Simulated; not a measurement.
# Be2Pd, PBEsol +U with spin-orbit coupling: a self-consistent calculation at fixed positions

Program: an electronic-structure code (development build), plane waves with its own PAW datasets. The cell is a crystal's, with a point defect. It was generated, and needn't be a real material.

## Input

Lengths are in Å, energies in eV and positions fractional. Keys for the starting density, mixing and convergence are left out.

```yaml
crystal:
  lattice:
    - [2.895052, 0.119399, -2.860942]
    - [0.056679, 2.836606, -0.062721]
    - [2.849449, -0.006042, 2.815339]
  atoms:
    - { symbol: Be, position: [0.97608, 0.982777, 0.0039] }
    - { symbol: Be, position: [0.517901, 0.97232, 0.452614] }
    - { symbol: Pd, position: [0.029375, 0.390292, 0.459589], spin: 1, spin_axis: [0.71135, -0.00151, 0.70284] }
kpoints:
  mp_grid: { grid: [5, 6, 5], shift: [0.5, 0.0, 0.0] }
magnetization:
  noncollinear: true
  spin_orbit: true
scf:
  occupations: { method: cold, width: 0.0807 }
hamiltonian:
  pseudopotentials: { kind: paw_fr }
  xc: pbesol
  hubbard:
    projectors: all-electron-ortho-atomic
    sites: [{ species: Pd, l: d, u_eff: 3.51 }]
basis:
  ecutwfc: 420
```

## Result

- Free energy: -7088.3458 eV per cell, -2362.7819 eV per atom (its zero depends on the PAW datasets)
- Energy extrapolated to zero smearing: -7088.3460 eV per cell
- Valence electrons: 22
- k-points at the start of the run: 150
- Spin: spinor wavefunctions, with every site's spin moment under 0.01 μB

Electrons near each atom are the smooth valence density's integral over a sphere (radii in Å: Be 1.31, Pd 1.40). The spheres may overlap, only waves up to 11 Å⁻¹ are summed, and the values aren't ionic charges.

| Atom | Electrons |
|---|---|
| Be 1 | 1.72 |
| Be 2 | 1.64 |
| Pd 3 | 17.51 |

Eigenvalues of the Hubbard occupation matrices (spin and orbital together):

- Pd 3 4d: 0.96 0.96 0.96 0.96 0.96 0.96 0.97 0.97 0.98 0.98

Long-wave Fourier components of the smooth valence density, as its integral over the cell times exp(-iG·r), in electrons:

| h k l | d, Å | Re | Im |
|---|---|---|---|
| 1 0 0 | 4.064 | 13.9 | -2.36 |
| 0 0 1 | 4.005 | -13.5 | -3.84 |
| 1 0 1 | 2.870 | -10.4 | -0.70 |
| 1 0 -1 | 2.836 | -9.29 | 4.66 |
| 0 1 0 | 2.833 | -7.85 | -7.06 |
| 1 1 0 | 2.391 | -8.06 | -4.50 |
| 0 1 -1 | 2.317 | 8.04 | 3.85 |
| 0 1 1 | 2.309 | 5.13 | 7.15 |
| 1 -1 0 | 2.262 | -5.47 | 6.69 |
| 1 1 1 | 2.057 | 5.62 | 5.25 |
| 1 1 -1 | 2.050 | 7.44 | 1.87 |
| 2 0 0 | 2.032 | 7.05 | -2.63 |
| 0 0 2 | 2.003 | 6.42 | 3.61 |
| 1 -1 1 | 1.978 | 5.91 | -4.18 |

This state isn't known to be the ground state.
